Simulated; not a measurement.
# CaO6Ti, r2SCAN: a self-consistent calculation at fixed positions

Program: an electronic-structure code (development build), plane waves with its own PAW datasets. The cell is a known structure type with other elements put in, then strained and with its atoms displaced. It was generated, and needn't be a real material.

## Input

Lengths are in Å, energies in eV and positions fractional. Keys for the starting density, mixing and convergence are left out.

```yaml
crystal:
  lattice:
    - [2.695022, 1.558595, 4.400252]
    - [-2.730331, 1.558188, 4.422019]
    - [-2.713028, -4.693783, 0.017387]
  atoms:
    - { symbol: Ca, position: [0.99787, 0.50694, 0.496235] }
    - { symbol: O, position: [0.459211, 0.728509, 0.219897] }
    - { symbol: O, position: [0.952448, 0.239797, 0.741247] }
    - { symbol: O, position: [0.957423, 0.242787, 0.233408] }
    - { symbol: O, position: [0.539575, 0.254905, 0.770845] }
    - { symbol: O, position: [0.017185, 0.766147, 0.771416] }
    - { symbol: O, position: [0.036426, 0.772576, 0.279135] }
    - { symbol: Ti, position: [0.012604, 0.989887, 0.010993] }
kpoints:
  mp_grid: { grid: [5, 4, 4], shift: [0.0, 0.0, 0.5] }
magnetization:
  spin_polarized: false
scf:
  occupations: { method: fermi_dirac }
  lower_state_search: "off"
hamiltonian:
  pseudopotentials: { kind: paw }
  xc: r2scan
basis:
  ecutwfc: 500
```

## Result

- Free energy: -7725.4821 eV per cell, -965.6853 eV per atom (its zero depends on the PAW datasets)
- Energy extrapolated to zero smearing: -7725.2913 eV per cell
- Valence electrons: 58
- k-points at the start of the run: 40
- Spin: not polarised

Electrons near each atom are the smooth valence density's integral over a sphere (radii in Å: Ca 1.40, O 0.95, Ti 1.40). The spheres may overlap, only waves up to 11 Å⁻¹ are summed, and the values aren't ionic charges.

| Atom | Electrons |
|---|---|
| Ca 1 | 9.47 |
| O 2 | 5.58 |
| O 3 | 5.51 |
| O 4 | 5.49 |
| O 5 | 5.49 |
| O 6 | 5.53 |
| O 7 | 5.56 |
| Ti 8 | 14.11 |

Long-wave Fourier components of the smooth valence density, as its integral over the cell times exp(-iG·r), in electrons:

| h k l | d, Å | Re | Im |
|---|---|---|---|
| 0 1 0 | 4.434 | 2.65 | 0.84 |
| 0 0 1 | 4.428 | 3.34 | -0.71 |
| 1 0 -1 | 4.415 | 3.45 | 0.02 |
| 1 1 0 | 4.413 | 11.7 | 0.40 |
| 0 1 1 | 3.846 | 24.8 | 0.03 |
| 1 1 -1 | 3.824 | 25.2 | 0.44 |
| 1 0 0 | 3.821 | 24.9 | 0.50 |
| 1 2 0 | 2.713 | 4.28 | 0.90 |
| 1 -1 -1 | 2.713 | 3.81 | 0.44 |
| 1 0 -2 | 2.711 | 3.96 | -2.46 |
| 0 1 -1 | 2.710 | 3.78 | 0.04 |
| 1 1 1 | 2.708 | 4.29 | -2.00 |
| 2 1 -1 | 2.695 | 4.90 | -0.17 |
| 0 2 1 | 2.319 | -0.54 | 0.22 |

This state isn't known to be the ground state.
